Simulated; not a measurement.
# Fe3Cl6, a composed functional: a self-consistent calculation at fixed positions

Program: an electronic-structure code (development build), plane waves with its own PAW datasets. The cell is a slab in vacuum. It was generated, and needn't be a real material.

## Input

Lengths are in Å, energies in eV and positions fractional. Keys for the starting density, mixing and convergence are left out.

```yaml
crystal:
  lattice:
    - [6.18517, 0.0, 0.0]
    - [-1.036753, 3.493627, 0.0]
    - [0.0, 0.0, 22.613106]
  atoms:
    - { symbol: Fe, position: [0.944454, 0.217094, 0.068643] }
    - { symbol: Fe, position: [0.859699, 0.669721, 0.206644] }
    - { symbol: Fe, position: [0.764277, 0.121455, 0.343412] }
    - { symbol: Cl, position: [0.681395, 0.584182, 0.104262] }
    - { symbol: Cl, position: [0.586484, 0.018247, 0.241215] }
    - { symbol: Cl, position: [0.473525, 0.449495, 0.38041] }
    - { symbol: Cl, position: [0.22563, 0.875083, 0.036315] }
    - { symbol: Cl, position: [0.131612, 0.307286, 0.171205] }
    - { symbol: Cl, position: [0.026655, 0.741629, 0.309478] }
kpoints:
  mp_grid: { grid: [3, 5, 1], shift: [0.5, 0.5, 0.0] }
magnetization:
  spin_polarized: false
scf:
  occupations: { method: methfessel_paxton, width: 0.0153 }
  lower_state_search: "off"
hamiltonian:
  pseudopotentials: { kind: paw }
  xc: { exchange: r2scan, correlation: pbesol }
basis:
  ecutwfc: 500
```

## Result

- Free energy: -19991.6063 eV per cell, -2221.2896 eV per atom (its zero depends on the PAW datasets)
- Energy extrapolated to zero smearing: -19991.6063 eV per cell
- Valence electrons: 90
- k-points at the start of the run: 8
- Spin: not polarised

Electrons near each atom are the smooth valence density's integral over a sphere (radii in Å: Fe 1.40, Cl 1.28). The spheres may overlap, only waves up to 11 Å⁻¹ are summed, and the values aren't ionic charges.

| Atom | Electrons |
|---|---|
| Fe 1 | 14.92 |
| Fe 2 | 15.03 |
| Fe 3 | 14.90 |
| Cl 4 | 6.20 |
| Cl 5 | 6.19 |
| Cl 6 | 6.16 |
| Cl 7 | 6.17 |
| Cl 8 | 6.18 |
| Cl 9 | 6.21 |

Long-wave Fourier components of the smooth valence density, as the integral over the cell of the density times exp(-iG·r), in electrons:

| h k l | d, Å | Re | Im |
|---|---|---|---|
| 0 0 1 | 22.613 | 18.2 | -65.1 |
| 0 0 2 | 11.307 | -16.2 | -10.0 |
| 0 0 3 | 7.538 | 12.6 | -12.1 |
| 1 0 0 | 5.930 | 21.0 | 26.2 |
| 1 0 1 | 5.736 | 40.6 | -16.7 |
| 1 0 -1 | 5.736 | -7.30 | 11.1 |
| 0 0 4 | 5.653 | -9.04 | -17.5 |
| 1 0 2 | 5.251 | -3.86 | -31.5 |
| 1 0 -2 | 5.251 | 1.44 | 0.76 |
| 1 0 3 | 4.660 | -3.46 | 0.14 |
| 1 0 -3 | 4.660 | 0.15 | 5.65 |
| 0 0 5 | 4.523 | 3.66 | -1.21 |
| 1 0 4 | 4.092 | 8.30 | -15.8 |
| 1 0 -4 | 4.092 | -1.99 | 1.19 |

This state isn't known to be the ground state. Spin polarisation was switched off, and a magnetic state may lie much lower.
